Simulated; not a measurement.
# Tb2H2Cl2, r2SCAN: a self-consistent calculation at fixed positions

Program: an electronic-structure code (development build), plane waves with its own PAW datasets. The cell is a known structure type with other elements put in, then strained and with its atoms displaced. It was generated, and needn't be a real material.

## Input

Lengths are in Å, energies in eV and positions fractional. Keys for the starting density, mixing and convergence are left out.

```yaml
crystal:
  lattice:
    - [3.879964, 0.001174, -0.000145]
    - [0.001174, 3.881551, -0.000361]
    - [-0.000259, -0.000644, 6.911738]
  atoms:
    - { symbol: Tb, position: [0.996166, 0.452826, 0.138059], spin: 6.0 }
    - { symbol: Tb, position: [0.51123, 0.989386, 0.862056], spin: -6.0 }
    - { symbol: H, position: [0.98684, 0.004599, 0.009439] }
    - { symbol: H, position: [0.557624, 0.499053, 0.000642] }
    - { symbol: Cl, position: [0.034785, 0.505726, 0.704015] }
    - { symbol: Cl, position: [0.475283, 0.043368, 0.308733] }
kpoints:
  mp_grid: { grid: [5, 5, 3], shift: [0.0, 0.0, 0.0] }
magnetization:
  spin_polarized: true
scf:
  occupations: { method: fermi_dirac }
hamiltonian:
  pseudopotentials: { kind: paw }
  xc: r2scan
basis:
  ecutwfc: 500
```

## Result

- Free energy: -22120.2135 eV per cell, -3686.7022 eV per atom (its zero depends on the PAW datasets)
- Energy extrapolated to zero smearing: -22120.1406 eV per cell
- Valence electrons: 54
- k-points at the start of the run: 38
- Spin: collinear
- Total spin moment of the cell: about 0.0 μB

Electrons near each atom are the smooth valence density's integral over a sphere (radii in Å: Tb 1.40, H 0.66, Cl 1.28). The spheres may overlap, only waves up to 11 Å⁻¹ are summed, and the values aren't ionic charges. The spin moments are the program's own, from other spheres that don't overlap.

| Atom | Electrons | Spin moment, μB |
|---|---|---|
| Tb 1 | 17.01 | 5.37 |
| Tb 2 | 16.94 | -5.41 |
| H 3 | 0.77 | 0.00 |
| H 4 | 0.77 | 0.00 |
| Cl 5 | 6.28 | 0.01 |
| Cl 6 | 6.28 | -0.01 |

Long-wave Fourier components of the smooth valence density, as the integral over the cell of the density times exp(-iG·r), in electrons:

| h k l | d, Å | Re | Im |
|---|---|---|---|
| 0 0 1 | 6.912 | 19.9 | 0.07 |
| 0 1 0 | 3.882 | 0.42 | -4.29 |
| 1 0 0 | 3.880 | 0.01 | -0.06 |
| 0 0 2 | 3.456 | -8.80 | 0.43 |
| 0 1 -1 | 3.385 | 4.77 | -12.7 |
| 0 1 1 | 3.384 | -4.57 | 9.57 |
| 1 0 -1 | 3.383 | 0.56 | 13.3 |
| 1 0 1 | 3.383 | 0.22 | -9.98 |
| 1 1 0 | 2.745 | -25.6 | -2.47 |
| 1 -1 0 | 2.743 | -25.4 | 3.48 |
| 0 1 -2 | 2.581 | 3.38 | -22.3 |
| 0 1 2 | 2.581 | -2.80 | 23.9 |
| 1 0 -2 | 2.581 | 0.29 | 24.7 |
| 1 0 2 | 2.580 | -0.72 | -22.7 |

This state isn't known to be the ground state. An open f shell has many self-consistent states, and a run often ends in a higher one.
